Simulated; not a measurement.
# W, PBE0: a self-consistent calculation at fixed positions

Program: an electronic-structure code (development build), plane waves with its own PAW datasets. The system is an isolated atom, molecule or cluster in a periodic box.

## Input

Lengths are in Å, energies in eV and positions fractional. Keys for the starting density, mixing and convergence are left out.

```yaml
crystal:
  lattice:
    - [10.803426, 0.0, 0.0]
    - [0.0, 10.803426, 0.0]
    - [0.0, 0.0, 10.803426]
  atoms:
    - { symbol: W, position: [0.5, 0.5, 0.5], spin: 4.0 }
kpoints:
  mp_grid: { grid: [1, 1, 1], shift: [0, 0, 0] }
magnetization:
  spin_polarized: true
scf:
  occupations: { method: fermi_dirac }
hamiltonian:
  pseudopotentials: { kind: paw }
  xc: pbe0
basis:
  ecutwfc: 420
```

## Result

- Free energy: -10375.5358 eV per cell, -10375.5358 eV per atom (its zero depends on the PAW datasets)
- Energy extrapolated to zero smearing: -10375.5358 eV per cell
- Valence electrons: 14
- k-points at the start of the run: 1
- Spin: collinear
- Total spin moment of the cell: about 6.0 μB

Electrons near each atom are the smooth valence density's integral over a sphere (radii in Å: W 1.40). The spheres may overlap, only waves up to 11 Å⁻¹ are summed, and the values aren't ionic charges. The spin moments are the program's own, from other spheres that don't overlap.

| Atom | Electrons | Spin moment, μB |
|---|---|---|
| W 1 | 12.09 | 6.00 |

Long-wave Fourier components of the smooth valence density, as its integral over the cell times exp(-iG·r), in electrons:

| h k l | d, Å | Re | Im |
|---|---|---|---|
| 0 0 1 | 10.803 | -13.2 | 0.00 |
| 0 1 0 | 10.803 | -13.2 | 0.00 |
| 1 0 0 | 10.803 | -13.2 | 0.00 |
| 0 1 1 | 7.639 | 12.5 | 0.00 |
| 0 1 -1 | 7.639 | 12.5 | 0.00 |
| 1 0 1 | 7.639 | 12.5 | 0.00 |
| 1 0 -1 | 7.639 | 12.5 | 0.00 |
| 1 1 0 | 7.639 | 12.5 | 0.00 |
| 1 -1 0 | 7.639 | 12.5 | 0.00 |
| 1 1 1 | 6.237 | -11.8 | 0.00 |
| 1 1 -1 | 6.237 | -11.8 | 0.00 |
| 1 -1 1 | 6.237 | -11.8 | 0.00 |
| 1 -1 -1 | 6.237 | -11.8 | 0.00 |
| 0 0 2 | 5.402 | 11.2 | 0.00 |

This state isn't known to be the ground state.
